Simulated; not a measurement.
# N6Sr, a composed functional: a self-consistent calculation at fixed positions

Program: an electronic-structure code (development build), plane waves with its own PAW datasets. The system is an isolated atom, molecule or cluster in a periodic box.

## Input

Lengths are in Å, energies in eV and positions fractional. Keys for the starting density, mixing and convergence are left out.

```yaml
crystal:
  lattice:
    - [12.744067, 0.0, 0.0]
    - [0.0, 13.747662, 0.0]
    - [0.0, 0.0, 12.908626]
  atoms:
    - { symbol: "N", position: [0.637503789, 0.484496256, 0.338885559] }
    - { symbol: "N", position: [0.343261451, 0.606718248, 0.414580372] }
    - { symbol: "N", position: [0.354636994, 0.516488281, 0.661114441] }
    - { symbol: "N", position: [0.460296499, 0.318202958, 0.435388066] }
    - { symbol: Sr, position: [0.499677761, 0.504780052, 0.497151265] }
    - { symbol: "N", position: [0.540190174, 0.681797042, 0.575973974] }
    - { symbol: "N", position: [0.656738549, 0.393389287, 0.596478791] }
kpoints:
  mp_grid: { grid: [1, 1, 1], shift: [0.0, 0.0, 0.0] }
magnetization:
  spin_polarized: false
scf:
  occupations: { method: fermi_dirac }
  lower_state_search: "off"
hamiltonian:
  pseudopotentials: { kind: paw }
  xc: { exchange: r2scan, correlation: pbesol }
basis:
  ecutwfc: 500
```

## Result

- Free energy: -5834.7276 eV per cell, -833.5325 eV per atom (its zero depends on the PAW datasets)
- Energy extrapolated to zero smearing: -5834.2186 eV per cell
- Valence electrons: 40
- k-points at the start of the run: 1
- Spin: not polarised

Electrons near each atom are the smooth valence density's integral over a sphere (radii in Å: N 1.02, Sr 1.40). The spheres may overlap, only waves up to 11 Å⁻¹ are summed, and the values aren't ionic charges.

| Atom | Electrons |
|---|---|
| N 1 | 4.09 |
| N 2 | 4.10 |
| N 3 | 4.07 |
| N 4 | 4.08 |
| Sr 5 | 8.01 |
| N 6 | 4.09 |
| N 7 | 4.07 |

Long-wave Fourier components of the smooth valence density, as its integral over the cell times exp(-iG·r), in electrons:

| h k l | d, Å | Re | Im |
|---|---|---|---|
| 0 1 0 | 13.748 | -30.8 | 0.31 |
| 0 0 1 | 12.909 | -31.5 | 0.44 |
| 1 0 0 | 12.744 | -30.3 | -0.16 |
| 0 1 1 | 9.410 | 22.4 | -0.45 |
| 0 1 -1 | 9.410 | 25.1 | -0.08 |
| 1 1 0 | 9.346 | 26.4 | -0.10 |
| 1 -1 0 | 9.346 | 19.1 | 0.42 |
| 1 0 1 | 9.069 | 25.8 | 0.14 |
| 1 0 -1 | 9.069 | 23.7 | 0.43 |
| 1 1 1 | 7.570 | -21.0 | -0.02 |
| 1 1 -1 | 7.570 | -20.7 | -0.07 |
| 1 -1 1 | 7.570 | -20.4 | -0.56 |
| 1 -1 -1 | 7.570 | -10.8 | -0.25 |
| 0 2 0 | 6.874 | 13.1 | -0.55 |

This state isn't known to be the ground state.
